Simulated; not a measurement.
# Tl2, a composed functional: a self-consistent calculation at fixed positions

Program: an electronic-structure code (development build), plane waves with its own PAW datasets. The system is an isolated atom, molecule or cluster in a periodic box.

## Input

Lengths are in Å, energies in eV and positions fractional. Keys for the starting density, mixing and convergence are left out.

```yaml
crystal:
  lattice:
    - [13.774834, 0.0, 0.0]
    - [0.0, 13.203274, 0.0]
    - [0.0, 0.0, 11.464214]
  atoms:
    - { symbol: Tl, position: [0.181264, 0.160744, 0.460559] }
    - { symbol: Tl, position: [0.037417, 0.036126, 0.188077] }
kpoints:
  mp_grid: { grid: [1, 1, 1], shift: [0.0, 0.0, 0.0] }
magnetization:
  spin_polarized: false
scf:
  occupations: { method: fermi_dirac, width: 0.0217 }
  lower_state_search: "off"
hamiltonian:
  pseudopotentials: { kind: paw }
  xc:
    exchange: { pbe: { weight: 1.0, kappa: 1.12, mu: 0.1676 } }
    correlation: lda
basis:
  ecutwfc: 420
```

## Result

- Free energy: -22913.0914 eV per cell, -11456.5457 eV per atom (its zero depends on the PAW datasets)
- Energy extrapolated to zero smearing: -22913.0817 eV per cell
- Valence electrons: 26
- k-points at the start of the run: 1
- Spin: not polarised

Electrons near each atom are the smooth valence density's integral over a sphere (radii in Å: Tl 1.40). The spheres may overlap, only waves up to 11 Å⁻¹ are summed, and the values aren't ionic charges.

| Atom | Electrons |
|---|---|
| Tl 1 | 11.14 |
| Tl 2 | 11.14 |

Long-wave Fourier components of the smooth valence density, as its integral over the cell times exp(-iG·r), in electrons:

| h k l | d, Å | Re | Im |
|---|---|---|---|
| 1 0 0 | 13.775 | 17.4 | -14.3 |
| 0 1 0 | 13.203 | 18.8 | -13.4 |
| 0 0 1 | 11.464 | -7.22 | -14.3 |
| 1 1 0 | 9.532 | 4.19 | -15.4 |
| 1 -1 0 | 9.532 | 24.1 | -1.65 |
| 1 0 1 | 8.812 | -5.56 | -2.46 |
| 1 0 -1 | 8.812 | 4.79 | 21.4 |
| 0 1 1 | 8.656 | -6.58 | -3.47 |
| 0 1 -1 | 8.656 | 3.21 | 21.0 |
| 1 1 1 | 7.329 | 2.81 | -0.57 |
| 1 1 -1 | 7.329 | 17.2 | 15.4 |
| 1 -1 1 | 7.329 | -7.10 | -12.0 |
| 1 -1 -1 | 7.329 | -6.23 | 14.8 |
| 2 0 0 | 6.887 | 2.73 | -13.7 |

This state isn't known to be the ground state.
